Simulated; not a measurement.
# Sb2Tm2, r2SCAN +U: a self-consistent calculation at fixed positions

Program: an electronic-structure code (development build), plane waves with its own PAW datasets. The cell matches entry 1537608 of the Crystallography Open Database, at 1.035 times its volume per atom.

## Input

Lengths are in Å, energies in eV and positions fractional. Keys for the starting density, mixing and convergence are left out.

```yaml
crystal:
  lattice:
    - [0.0, 6.26153157, 6.26153157]
    - [3.13076578, 0.0, 3.13076578]
    - [3.13076578, 3.13076578, 0.0]
  atoms:
    - { symbol: Sb, position: [0.0, 0.0, 0.0] }
    - { symbol: Sb, position: [0.5, 0.0, 0.0] }
    - { symbol: Tm, position: [0.25, 0.5, 0.5], spin: 2.0 }
    - { symbol: Tm, position: [0.75, 0.5, 0.5], spin: -2.0 }
kpoints:
  mp_grid: { grid: [3, 5, 5], shift: [0.5, 0.0, 0.0] }
magnetization:
  spin_polarized: true
scf:
  occupations: { method: fermi_dirac }
hamiltonian:
  pseudopotentials: { kind: paw }
  xc: r2scan
  hubbard: { projectors: atomic, sites: [{ species: Tm, l: f, u_eff: 6.24 }] }
basis:
  ecutwfc: 500
```

## Result

- Free energy: -38847.8514 eV per cell, -9711.9629 eV per atom (its zero depends on the PAW datasets)
- Energy extrapolated to zero smearing: -38847.8406 eV per cell
- Valence electrons: 76
- k-points at the start of the run: 38 (the crystal's symmetry wasn't imposed)
- Spin: collinear
- Total spin moment of the cell: about 0.0 μB

Electrons near each atom are the smooth valence density's integral over a sphere (radii in Å: Sb 1.40, Tm 1.40). The spheres may overlap, only waves up to 11 Å⁻¹ are summed, and the values aren't ionic charges. The spin moments are the program's own, from other spheres that don't overlap.

| Atom | Electrons | Spin moment, μB |
|---|---|---|
| Sb 1 | 13.39 | 0.00 |
| Sb 2 | 13.39 | 0.00 |
| Tm 3 | 20.58 | 2.03 |
| Tm 4 | 20.58 | -2.03 |

Long-wave Fourier components of the smooth valence density, as its integral over the cell times exp(-iG·r), in electrons:

| h k l | d, Å | Re | Im |
|---|---|---|---|
| 2 0 0 | 3.615 | -13.5 | 0.00 |
| 2 1 1 | 3.615 | -13.5 | 0.00 |
| 0 0 1 | 3.615 | -13.5 | 0.00 |
| 0 1 0 | 3.615 | -13.5 | 0.00 |
| 2 0 1 | 3.131 | 50.2 | 0.00 |
| 2 1 0 | 3.131 | 50.2 | 0.00 |
| 0 1 1 | 3.131 | 50.2 | 0.00 |
| 3 0 1 | 2.410 | 0.00 | -0.02 |
| 3 1 0 | 2.410 | 0.00 | 0.02 |
| 4 1 1 | 2.214 | 38.2 | 0.00 |
| 2 0 -1 | 2.214 | 38.2 | 0.00 |
| 2 -1 0 | 2.214 | 38.2 | 0.00 |
| 0 1 -1 | 2.214 | 38.2 | 0.00 |
| 2 1 2 | 2.214 | 38.2 | 0.00 |

This state isn't known to be the ground state. An open f shell has many self-consistent states, and a run often ends in a higher one.
